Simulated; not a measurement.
# CaF5W, PBE: a self-consistent calculation at fixed positions

Program: an electronic-structure code (development build), plane waves with its own PAW datasets. The cell is a crystal's, with a point defect. It was generated, and needn't be a real material.

## Input

Lengths are in Å, energies in eV and positions fractional. Keys for the starting density, mixing and convergence are left out.

```yaml
crystal:
  lattice:
    - [2.961536, 1.69273, 4.881204]
    - [-2.973283, 1.695341, 4.887474]
    - [-2.965148, -5.209723, 0.048713]
  atoms:
    - { symbol: Ca, position: [0.990286, 0.496631, 0.47284] }
    - { symbol: F, position: [0.477429, 0.752951, 0.229636] }
    - { symbol: F, position: [0.945268, 0.243433, 0.706229] }
    - { symbol: F, position: [0.988281, 0.224157, 0.253126] }
    - { symbol: F, position: [0.515077, 0.287747, 0.751294] }
    - { symbol: F, position: [0.043506, 0.75766, 0.773759] }
    - { symbol: W, position: [0.9714, 0.002036, 0.98077] }
kpoints:
  mp_grid: { grid: [4, 4, 4], shift: [0.5, 0.5, 0.0] }
magnetization:
  spin_polarized: false
scf:
  occupations: { method: fermi_dirac }
  lower_state_search: "off"
hamiltonian:
  pseudopotentials: { kind: paw }
  xc: pbe
basis:
  ecutwfc: 420
```

## Result

- Free energy: -16246.2822 eV per cell, -2320.8975 eV per atom (its zero depends on the PAW datasets)
- Energy extrapolated to zero smearing: -16246.0881 eV per cell
- Valence electrons: 59
- k-points at the start of the run: 32
- Spin: not polarised

Electrons near each atom are the smooth valence density's integral over a sphere (radii in Å: Ca 1.40, F 0.96, W 1.40). The spheres may overlap, only waves up to 11 Å⁻¹ are summed, and the values aren't ionic charges.

| Atom | Electrons |
|---|---|
| Ca 1 | 8.57 |
| F 2 | 6.70 |
| F 3 | 6.70 |
| F 4 | 6.71 |
| F 5 | 6.73 |
| F 6 | 6.73 |
| W 7 | 12.37 |

Long-wave Fourier components of the smooth valence density, as its integral over the cell times exp(-iG·r), in electrons:

| h k l | d, Å | Re | Im |
|---|---|---|---|
| 0 0 1 | 4.938 | 2.95 | 6.17 |
| 1 1 0 | 4.899 | 11.6 | -5.42 |
| 0 1 0 | 4.857 | 3.08 | -6.45 |
| 1 0 -1 | 4.849 | 2.57 | -5.03 |
| 0 1 1 | 4.241 | 22.3 | 3.91 |
| 1 0 0 | 4.236 | 22.1 | 2.80 |
| 1 1 -1 | 4.216 | 34.4 | -2.25 |
| 1 1 1 | 3.028 | -4.09 | 8.77 |
| 0 1 -1 | 2.999 | 7.50 | 3.14 |
| 1 0 -2 | 2.997 | 7.28 | -2.62 |
| 1 2 0 | 2.983 | 7.40 | -3.11 |
| 2 1 -1 | 2.977 | 7.15 | -0.07 |
| 1 -1 -1 | 2.967 | -3.50 | -0.28 |
| 0 1 2 | 2.575 | -1.27 | 4.09 |

This state isn't known to be the ground state.
